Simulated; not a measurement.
# O10Sr2CsTa3, r2SCAN: a self-consistent calculation at fixed positions

Program: an electronic-structure code (development build), plane waves with its own PAW datasets. The cell is strained, with displaced atoms. It was generated, and needn't be a real material.

## Input

Lengths are in Å, energies in eV and positions fractional. Keys for the starting density, mixing and convergence are left out.

```yaml
crystal:
  lattice:
    - [3.89964035, -0.01003387, -0.00155105]
    - [-0.01003387, 3.87795829, 0.0040338]
    - [-0.00618029, 0.01607302, 15.48963901]
  atoms:
    - { symbol: O, position: [0.01743137, 0.49449451, 0.25946888] }
    - { symbol: O, position: [0.51979556, 0.00289788, 0.25670892] }
    - { symbol: O, position: [0.98841707, 0.51065523, 0.74719588] }
    - { symbol: O, position: [0.4929856, 0.02119287, 0.73915671] }
    - { symbol: Sr, position: [0.51008828, 0.49888531, 0.14699696] }
    - { symbol: Sr, position: [0.45241392, 0.51868974, 0.85829852] }
    - { symbol: O, position: [0.98638879, 0.98827699, 0.3956712] }
    - { symbol: O, position: [0.02188713, 0.97822634, 0.60508671] }
    - { symbol: Cs, position: [0.50045453, 0.49771007, 0.50150837] }
    - { symbol: Ta, position: [0.00851282, 0.01306795, 0.28607413] }
    - { symbol: Ta, position: [0.00656003, 0.9908646, 0.71388234] }
    - { symbol: O, position: [0.99705132, 0.00159503, 0.12966251] }
    - { symbol: O, position: [0.00583795, 0.9935409, 0.86978821] }
    - { symbol: O, position: [0.99928056, 0.48255889, 0.99385947] }
    - { symbol: O, position: [0.47830692, 0.99824509, 0.99385022] }
    - { symbol: Ta, position: [0.97961216, 0.01313006, 0.99233149] }
kpoints:
  mp_grid: { grid: [5, 5, 2], shift: [0.5, 0.0, 0.5] }
magnetization:
  spin_polarized: false
scf:
  occupations: { method: gaussian, width: 0.0604 }
  lower_state_search: "off"
hamiltonian:
  pseudopotentials: { kind: paw }
  xc: r2scan
basis:
  ecutwfc: 500
```

## Result

- Free energy: -48339.0163 eV per cell, -3021.1885 eV per atom (its zero depends on the PAW datasets)
- Energy extrapolated to zero smearing: -48339.0163 eV per cell
- Valence electrons: 128
- k-points at the start of the run: 25
- Spin: not polarised

Electrons near each atom are the smooth valence density's integral over a sphere (radii in Å: O 0.95, Sr 1.40, Cs 1.40, Ta 1.40). The spheres may overlap, only waves up to 11 Å⁻¹ are summed, and the values aren't ionic charges.

| Atom | Electrons |
|---|---|
| O 1 | 5.86 |
| O 2 | 5.84 |
| O 3 | 5.84 |
| O 4 | 5.84 |
| Sr 5 | 8.05 |
| Sr 6 | 8.08 |
| O 7 | 5.86 |
| O 8 | 5.88 |
| Cs 9 | 6.69 |
| Ta 10 | 12.35 |
| Ta 11 | 12.39 |
| O 12 | 5.70 |
| O 13 | 5.81 |
| O 14 | 5.91 |
| O 15 | 5.88 |
| Ta 16 | 12.24 |

Long-wave Fourier components of the smooth valence density, as the integral over the cell of the density times exp(-iG·r), in electrons:

| h k l | d, Å | Re | Im |
|---|---|---|---|
| 0 0 1 | 15.490 | 19.7 | 0.96 |
| 0 0 2 | 7.745 | -15.3 | 2.11 |
| 0 0 3 | 5.163 | 12.5 | 3.39 |
| 1 0 0 | 3.900 | 29.0 | -1.94 |
| 0 1 0 | 3.878 | 28.7 | -0.16 |
| 0 0 4 | 3.872 | 22.9 | 3.40 |
| 1 0 -1 | 3.782 | -1.59 | -0.85 |
| 1 0 1 | 3.781 | 3.20 | 0.43 |
| 0 1 1 | 3.764 | -1.60 | -0.92 |
| 0 1 -1 | 3.760 | 2.29 | -1.79 |
| 1 0 -2 | 3.484 | -6.49 | -0.68 |
| 1 0 2 | 3.482 | -4.28 | 2.51 |
| 0 1 2 | 3.470 | -5.30 | -0.25 |
| 0 1 -2 | 3.465 | -5.06 | -0.35 |

This state isn't known to be the ground state.
